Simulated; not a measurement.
# S8Pd2P2Na, PBE: a self-consistent calculation at fixed positions

Program: an electronic-structure code (development build), plane waves with its own PAW datasets. The cell is a crystal's, with a point defect. It was generated, and needn't be a real material.

## Input

Lengths are in Å, energies in eV and positions fractional. Keys for the starting density, mixing and convergence are left out.

```yaml
crystal:
  lattice:
    - [0.003616, 7.307928, -0.00491]
    - [7.290077, 0.003616, 0.002015]
    - [3.645161, 3.659881, -6.11693]
  atoms:
    - { symbol: S, position: [0.266462, 0.498784, 0.722861] }
    - { symbol: S, position: [0.471222, 0.974178, 0.729715] }
    - { symbol: S, position: [0.981689, 0.769545, 0.749167] }
    - { symbol: S, position: [0.791996, 0.30805, 0.722001] }
    - { symbol: S, position: [0.184959, 0.721166, 0.281369] }
    - { symbol: S, position: [0.020478, 0.202072, 0.304892] }
    - { symbol: S, position: [0.499709, 0.013348, 0.27268] }
    - { symbol: S, position: [0.707889, 0.532026, 0.285396] }
    - { symbol: Pd, position: [0.988429, 0.48597, 0.026414] }
    - { symbol: Pd, position: [0.498662, 0.969262, 0.009183] }
    - { symbol: P, position: [0.274822, 0.771999, 0.469859] }
    - { symbol: P, position: [0.731656, 0.239521, 0.515356] }
    - { symbol: Na, position: [0.750186, 0.78241, 0.481886] }
kpoints:
  mp_grid: { grid: [3, 3, 3], shift: [0.5, 0.0, 0.0] }
magnetization:
  spin_polarized: false
scf:
  occupations: { method: fermi_dirac }
  lower_state_search: "off"
hamiltonian:
  pseudopotentials: { kind: paw }
  xc: pbe
basis:
  ecutwfc: 420
```

## Result

- Free energy: -24163.5033 eV per cell, -1858.7310 eV per atom (its zero depends on the PAW datasets)
- Energy extrapolated to zero smearing: -24163.4073 eV per cell
- Valence electrons: 103
- k-points at the start of the run: 14
- Spin: not polarised

Electrons near each atom are the smooth valence density's integral over a sphere (radii in Å: S 1.32, Pd 1.40, P 1.39, Na 1.40). The spheres may overlap, only waves up to 11 Å⁻¹ are summed, and the values aren't ionic charges.

| Atom | Electrons |
|---|---|
| S 1 | 5.45 |
| S 2 | 5.44 |
| S 3 | 5.31 |
| S 4 | 5.27 |
| S 5 | 5.47 |
| S 6 | 5.37 |
| S 7 | 5.75 |
| S 8 | 5.37 |
| Pd 9 | 17.54 |
| Pd 10 | 17.52 |
| P 11 | 5.71 |
| P 12 | 5.19 |
| Na 13 | 8.20 |

Long-wave Fourier components of the smooth valence density, as its integral over the cell times exp(-iG·r), in electrons:

| h k l | d, Å | Re | Im |
|---|---|---|---|
| 1 0 1 | 6.277 | 0.23 | -8.09 |
| 1 0 0 | 6.270 | 0.45 | 8.22 |
| 0 1 0 | 6.264 | 1.55 | 11.3 |
| 0 1 1 | 6.261 | -0.16 | -5.20 |
| 0 0 1 | 6.115 | 9.46 | -4.37 |
| 1 1 1 | 5.164 | -40.5 | -1.35 |
| 1 -1 0 | 5.159 | -41.7 | 2.73 |
| 1 1 2 | 3.946 | -26.1 | 1.60 |
| 1 -1 1 | 3.946 | -28.1 | 1.21 |
| 1 1 0 | 3.944 | -29.0 | -4.86 |
| 1 -1 -1 | 3.941 | -27.3 | -0.05 |
| 2 0 1 | 3.654 | 29.3 | -0.43 |
| 0 2 1 | 3.645 | 28.3 | 2.92 |
| 1 0 2 | 3.562 | -1.80 | 7.43 |

This state isn't known to be the ground state.
